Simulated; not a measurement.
# SBeO4B3Hg, r2SCAN: a self-consistent calculation at fixed positions

Program: an electronic-structure code (development build), plane waves with its own PAW datasets. The cell is a stack of two films. It was generated, and needn't be a real material.

## Input

Lengths are in Å, energies in eV and positions fractional. Keys for the starting density, mixing and convergence are left out.

```yaml
crystal:
  lattice:
    - [4.758171, -0.010485, -0.023296]
    - [2.2748, 4.123402, -0.029272]
    - [-0.03111, -0.028296, 6.359806]
  atoms:
    - { symbol: S, position: [0.963644, 0.35843, 0.093389] }
    - { symbol: Be, position: [0.597797, 0.040623, 0.226263] }
    - { symbol: O, position: [0.698996, 0.726428, 0.100574] }
    - { symbol: O, position: [0.277096, 0.333522, 0.147876] }
    - { symbol: O, position: [0.846927, 0.186435, 0.236505] }
    - { symbol: O, position: [0.581864, 0.913855, 0.43259] }
    - { symbol: B, position: [0.75785, 0.297102, 0.748085] }
    - { symbol: B, position: [0.242691, 0.290654, 0.750534] }
    - { symbol: B, position: [0.264903, 0.798074, 0.751414] }
    - { symbol: Hg, position: [0.758188, 0.789006, 0.7434] }
kpoints:
  mp_grid: { grid: [4, 4, 3], shift: [0.5, 0.5, 0.5] }
magnetization:
  spin_polarized: false
scf:
  occupations: { method: gaussian, width: 0.0119 }
  lower_state_search: "off"
hamiltonian:
  pseudopotentials: { kind: paw }
  xc: r2scan
basis:
  ecutwfc: 500
```

## Result

- Free energy: -17558.0748 eV per cell, -1755.8075 eV per atom (its zero depends on the PAW datasets)
- Energy extrapolated to zero smearing: -17558.0748 eV per cell
- Valence electrons: 61
- k-points at the start of the run: 24
- Spin: not polarised

Electrons near each atom are the smooth valence density's integral over a sphere (radii in Å: S 1.32, Be 1.31, O 0.95, B 1.15, Hg 1.40). The spheres may overlap, only waves up to 11 Å⁻¹ are summed, and the values aren't ionic charges.

| Atom | Electrons |
|---|---|
| S 1 | 8.37 |
| Be 2 | 5.70 |
| O 3 | 5.96 |
| O 4 | 6.02 |
| O 5 | 5.96 |
| O 6 | 5.71 |
| B 7 | 2.29 |
| B 8 | 2.26 |
| B 9 | 2.21 |
| Hg 10 | 18.94 |

Long-wave Fourier components of the smooth valence density, as its integral over the cell times exp(-iG·r), in electrons:

| h k l | d, Å | Re | Im |
|---|---|---|---|
| 0 0 1 | 6.359 | 6.52 | 5.08 |
| 1 0 0 | 4.171 | -0.66 | 21.5 |
| 0 1 0 | 4.128 | 5.16 | 8.65 |
| 1 1 0 | 4.073 | -23.7 | 0.75 |
| 1 0 -1 | 3.495 | 12.5 | -1.46 |
| 1 0 1 | 3.481 | -3.08 | -0.58 |
| 0 1 -1 | 3.477 | 9.85 | -5.75 |
| 1 1 -1 | 3.450 | 2.64 | 5.87 |
| 0 1 1 | 3.449 | -24.3 | -1.76 |
| 1 1 1 | 3.410 | -5.23 | -10.0 |
| 0 0 2 | 3.180 | -18.0 | -9.22 |
| 1 0 -2 | 2.534 | -4.55 | -6.72 |
| 0 1 -2 | 2.530 | 0.08 | -8.38 |
| 1 0 2 | 2.523 | -4.00 | -11.9 |

This state isn't known to be the ground state.
